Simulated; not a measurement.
# GeBaAg2Ca4F, r2SCAN0: a self-consistent calculation at fixed positions

Program: an electronic-structure code (development build), plane waves with its own PAW datasets. The cell is a crystal's, with a point defect. It was generated, and needn't be a real material.

## Input

Lengths are in Å, energies in eV and positions fractional. Keys for the starting density, mixing and convergence are left out.

```yaml
crystal:
  lattice:
    - [-3.69121, 3.80451, 4.169967]
    - [3.630527, -3.66921, 3.999002]
    - [3.628616, 3.608384, -4.050898]
  atoms:
    - { symbol: Ge, position: [0.474139, 0.478036, 0.985673] }
    - { symbol: Ba, position: [0.03136, 0.007096, 0.030794] }
    - { symbol: Ag, position: [0.698154, 0.193446, 0.499341] }
    - { symbol: Ag, position: [0.307846, 0.803554, 0.513561] }
    - { symbol: Ca, position: [0.87241, 0.838652, 0.394377] }
    - { symbol: Ca, position: [0.447601, 0.4811, 0.615099] }
    - { symbol: Ca, position: [0.14209, 0.538203, 0.007041] }
    - { symbol: Ca, position: [0.548969, 0.156023, 0.022865] }
    - { symbol: F, position: [0.054534, 0.49084, 0.467489] }
kpoints:
  mp_grid: { grid: [2, 2, 2], shift: [0, 0, 0] }
magnetization:
  spin_polarized: false
scf:
  occupations: { method: gaussian, width: 0.0178 }
hamiltonian:
  pseudopotentials: { kind: paw }
  xc: r2scan0
basis:
  ecutwfc: 500
```

## Result

The hybrid ran on the mesh above. Its free energy and density were then corrected to a 3×4×4 mesh, by adding the change that an r2SCAN run showed between the two meshes.

- Free energy: -33563.9685 eV per cell, -3729.3298 eV per atom (its zero depends on the PAW datasets)
- Valence electrons: 109
- k-points at the start of the run: 8
- Spin: not polarised

Electrons near each atom are the smooth valence density's integral over a sphere (radii in Å: Ge 1.40, Ba 1.40, Ag 1.40, Ca 1.40, F 0.96). The spheres may overlap, only waves up to 11 Å⁻¹ are summed, and the values aren't ionic charges.

| Atom | Electrons |
|---|---|
| Ge 1 | 13.45 |
| Ba 2 | 7.45 |
| Ag 3 | 18.13 |
| Ag 4 | 18.26 |
| Ca 5 | 8.55 |
| Ca 6 | 8.66 |
| Ca 7 | 8.65 |
| Ca 8 | 8.68 |
| F 9 | 6.72 |

Long-wave Fourier components of the smooth valence density, as its integral over the cell times exp(-iG·r), in electrons:

| h k l | d, Å | Re | Im |
|---|---|---|---|
| 1 0 0 | 5.578 | -15.7 | -5.96 |
| 1 0 -1 | 5.463 | -7.94 | 3.80 |
| 0 1 -1 | 5.400 | -14.0 | -2.14 |
| 0 1 0 | 5.387 | -7.84 | -1.23 |
| 1 -1 0 | 5.228 | -17.2 | 2.60 |
| 0 0 1 | 5.143 | -17.0 | -1.19 |
| 1 1 -1 | 4.083 | -13.9 | -1.58 |
| 1 -1 1 | 3.705 | 27.6 | -2.17 |
| 1 -1 -1 | 3.629 | 31.6 | -4.80 |
| 2 0 -1 | 3.271 | 31.4 | -13.0 |
| 1 1 0 | 3.217 | 28.2 | 22.6 |
| 1 1 -2 | 3.178 | 28.2 | 25.0 |
| 0 2 -1 | 3.167 | 28.2 | -14.7 |
| 2 -1 0 | 3.116 | 3.13 | 8.11 |

This state isn't known to be the ground state.
